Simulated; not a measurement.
# Os4Y8, RPBE: a self-consistent calculation at fixed positions

Program: an electronic-structure code (development build), plane waves with its own PAW datasets. The cell is a known structure type with other elements put in, at an estimated volume. It was generated, and needn't be a real material.

## Input

Lengths are in Å, energies in eV and positions fractional. Keys for the starting density, mixing and convergence are left out.

```yaml
crystal:
  lattice:
    - [0.0, 5.57853935, 0.0]
    - [0.0, -2.78926918, 9.50423274]
    - [4.85743279, 2.78926918, 0.0]
  atoms:
    - { symbol: Os, position: [0.126, 0.252, 0.0] }
    - { symbol: Os, position: [0.874, 0.748, 0.0] }
    - { symbol: Os, position: [0.124, 0.248, 0.5] }
    - { symbol: Os, position: [0.376, 0.752, 0.5] }
    - { symbol: "Y", position: [0.833, 0.0, 0.334] }
    - { symbol: "Y", position: [0.167, 0.0, 0.666] }
    - { symbol: "Y", position: [0.417, 0.5, 0.166] }
    - { symbol: "Y", position: [0.083, 0.5, 0.834] }
    - { symbol: "Y", position: [0.417, 0.834, 0.0] }
    - { symbol: "Y", position: [0.583, 0.166, 0.0] }
    - { symbol: "Y", position: [0.833, 0.666, 0.5] }
    - { symbol: "Y", position: [0.667, 0.334, 0.5] }
kpoints:
  mp_grid: { grid: [4, 2, 4], shift: [0.0, 0.5, 0.0] }
magnetization:
  spin_polarized: false
scf:
  occupations: { method: fermi_dirac, width: 0.0332 }
  lower_state_search: "off"
hamiltonian:
  pseudopotentials: { kind: paw }
  xc: rpbe
basis:
  ecutwfc: 420
```

## Result

- Free energy: -76434.2022 eV per cell, -6369.5169 eV per atom (its zero depends on the PAW datasets)
- Energy extrapolated to zero smearing: -76434.1748 eV per cell
- Valence electrons: 152
- k-points at the start of the run: 10
- Spin: not polarised

Electrons near each atom are the smooth valence density's integral over a sphere (radii in Å: Os 1.40, Y 1.40). The spheres may overlap, only waves up to 11 Å⁻¹ are summed, and the values aren't ionic charges.

| Atom | Electrons |
|---|---|
| Os 1 | 15.00 |
| Os 2 | 15.00 |
| Os 3 | 15.00 |
| Os 4 | 15.00 |
| Y 5 | 9.14 |
| Y 6 | 9.14 |
| Y 7 | 9.14 |
| Y 8 | 9.14 |
| Y 9 | 9.12 |
| Y 10 | 9.12 |
| Y 11 | 9.12 |
| Y 12 | 9.12 |

Long-wave Fourier components of the smooth valence density, as its integral over the cell times exp(-iG·r), in electrons:

| h k l | d, Å | Re | Im |
|---|---|---|---|
| 0 2 0 | 4.752 | -34.9 | 0.00 |
| 1 0 1 | 4.688 | 12.0 | 12.0 |
| 1 -1 1 | 4.688 | 12.0 | -12.0 |
| 1 0 0 | 4.688 | 12.0 | -12.0 |
| 1 -1 0 | 4.688 | 12.0 | 12.0 |
| 0 1 -1 | 4.325 | -0.63 | 0.00 |
| 0 1 1 | 4.325 | -0.63 | 0.00 |
| 1 -2 1 | 3.845 | -9.62 | -9.62 |
| 1 1 0 | 3.845 | -9.62 | -9.62 |
| 1 1 1 | 3.845 | -9.62 | 9.62 |
| 1 -2 0 | 3.845 | -9.62 | 9.62 |
| 1 2 0 | 2.989 | 1.92 | -1.92 |
| 1 2 1 | 2.989 | 1.92 | 1.92 |
| 1 -3 1 | 2.989 | 1.92 | -1.92 |

This state isn't known to be the ground state.
